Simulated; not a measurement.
# S2Sr2, PBE: a self-consistent calculation at fixed positions

Program: an electronic-structure code (development build), plane waves with its own PAW datasets. The cell is strained, with displaced atoms. It was generated, and needn't be a real material.

## Input

Lengths are in Å, energies in eV and positions fractional. Keys for the starting density, mixing and convergence are left out.

```yaml
crystal:
  lattice:
    - [-3.038943, -0.01102, 3.043836]
    - [3.064169, 0.056552, 3.069063]
    - [0.067572, 6.102855, 0.045533]
  atoms:
    - { symbol: S, position: [0.025624, 0.011473, 0.016463] }
    - { symbol: S, position: [0.451052, 0.553211, 0.501998] }
    - { symbol: Sr, position: [0.966392, 0.937307, 0.501539] }
    - { symbol: Sr, position: [0.561655, 0.533811, 0.995479] }
kpoints:
  mp_grid: { grid: [4, 4, 3], shift: [0.0, 0.0, 0.0] }
magnetization:
  spin_polarized: false
scf:
  occupations: { method: methfessel_paxton, width: 0.0136 }
  lower_state_search: "off"
hamiltonian:
  pseudopotentials: { kind: paw }
  xc: pbe
basis:
  ecutwfc: 420
```

## Result

- Free energy: -8900.6647 eV per cell, -2225.1662 eV per atom (its zero depends on the PAW datasets)
- Energy extrapolated to zero smearing: -8900.6647 eV per cell
- Valence electrons: 32
- k-points at the start of the run: 26
- Spin: not polarised

Electrons near each atom are the smooth valence density's integral over a sphere (radii in Å: S 1.32, Sr 1.40). The spheres may overlap, only waves up to 11 Å⁻¹ are summed, and the values aren't ionic charges.

| Atom | Electrons |
|---|---|
| S 1 | 5.34 |
| S 2 | 5.39 |
| Sr 3 | 8.09 |
| Sr 4 | 8.02 |

Long-wave Fourier components of the smooth valence density, as the integral over the cell of the density times exp(-iG·r), in electrons:

| h k l | d, Å | Re | Im |
|---|---|---|---|
| 0 0 1 | 6.101 | -0.04 | -0.17 |
| 0 1 0 | 4.336 | -0.09 | 5.01 |
| 1 0 0 | 4.301 | 0.48 | 1.82 |
| 0 1 1 | 3.579 | -3.85 | -2.92 |
| 1 0 -1 | 3.524 | -3.64 | 1.93 |
| 1 0 1 | 3.507 | -3.86 | 0.94 |
| 0 1 -1 | 3.491 | -3.66 | -1.84 |
| 1 1 0 | 3.056 | 13.4 | -0.70 |
| 1 -1 0 | 3.051 | 14.3 | -0.21 |
| 0 0 2 | 3.051 | 15.0 | -0.48 |
| 1 -1 -1 | 2.753 | 0.45 | -1.51 |
| 1 1 1 | 2.749 | -0.08 | -5.16 |
| 1 1 -1 | 2.716 | -0.07 | -4.98 |
| 1 -1 1 | 2.705 | 0.41 | -1.52 |

This state isn't known to be the ground state.
